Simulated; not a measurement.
# Cu2F4, r2SCAN +U: a self-consistent calculation at fixed positions

Program: an electronic-structure code (development build), plane waves with its own PAW datasets. The cell is a known structure type with other elements put in, at an estimated volume. It was generated, and needn't be a real material.

## Input

Lengths are in Å, energies in eV and positions fractional. Keys for the starting density, mixing and convergence are left out.

```yaml
crystal:
  lattice:
    - [4.80884657, 0.0, 0.0]
    - [0.0, 4.80884657, 0.0]
    - [0.0, 0.0, 3.16110335]
  atoms:
    - { symbol: Cu, position: [0.0, 0.0, 0.0], spin: 1.0 }
    - { symbol: Cu, position: [0.5, 0.5, 0.5], spin: -1.0 }
    - { symbol: F, position: [0.304, 0.304, 0.0] }
    - { symbol: F, position: [0.696, 0.696, 0.0] }
    - { symbol: F, position: [0.804, 0.196, 0.5] }
    - { symbol: F, position: [0.196, 0.804, 0.5] }
kpoints:
  mp_grid: { grid: [4, 4, 6], shift: [0.5, 0.5, 0.0] }
magnetization:
  spin_polarized: true
scf:
  occupations: { method: fermi_dirac, width: 0.0346 }
hamiltonian:
  pseudopotentials: { kind: paw }
  xc: r2scan
  hubbard:
    projectors: all-electron-ortho-atomic
    sites: [{ species: Cu, l: d, u_eff: 5.87 }]
basis:
  ecutwfc: 500
```

## Result

- Free energy: -16499.0778 eV per cell, -2749.8463 eV per atom (its zero depends on the PAW datasets)
- Energy extrapolated to zero smearing: -16499.0778 eV per cell
- Valence electrons: 66
- k-points at the start of the run: 24
- Spin: collinear
- Total spin moment of the cell: about 0.0 μB

Electrons near each atom are the smooth valence density's integral over a sphere (radii in Å: Cu 1.40, F 0.96). The spheres may overlap, only waves up to 11 Å⁻¹ are summed, and the values aren't ionic charges. The spin moments are the program's own, from other spheres that don't overlap.

| Atom | Electrons | Spin moment, μB |
|---|---|---|
| Cu 1 | 18.33 | 0.88 |
| Cu 2 | 18.33 | -0.88 |
| F 3 | 6.76 | 0.02 |
| F 4 | 6.76 | 0.02 |
| F 5 | 6.76 | -0.02 |
| F 6 | 6.76 | -0.02 |

Long-wave Fourier components of the smooth valence density, as its integral over the cell times exp(-iG·r), in electrons:

| h k l | d, Å | Re | Im |
|---|---|---|---|
| 1 1 0 | 3.400 | 32.6 | 0.00 |
| 1 -1 0 | 3.400 | 32.6 | 0.00 |
| 0 1 1 | 2.642 | 20.2 | 0.00 |
| 0 1 -1 | 2.642 | 20.2 | 0.00 |
| 1 0 1 | 2.642 | 20.2 | 0.00 |
| 1 0 -1 | 2.642 | 20.2 | 0.00 |
| 0 2 0 | 2.404 | 11.0 | 0.00 |
| 2 0 0 | 2.404 | 11.0 | 0.00 |
| 1 1 1 | 2.315 | -16.3 | 0.00 |
| 1 1 -1 | 2.315 | -16.3 | 0.00 |
| 1 -1 1 | 2.315 | 16.3 | 0.00 |
| 1 -1 -1 | 2.315 | 16.3 | 0.00 |
| 1 2 0 | 2.151 | 10.4 | 0.00 |
| 1 -2 0 | 2.151 | -10.4 | 0.00 |

This state isn't known to be the ground state.
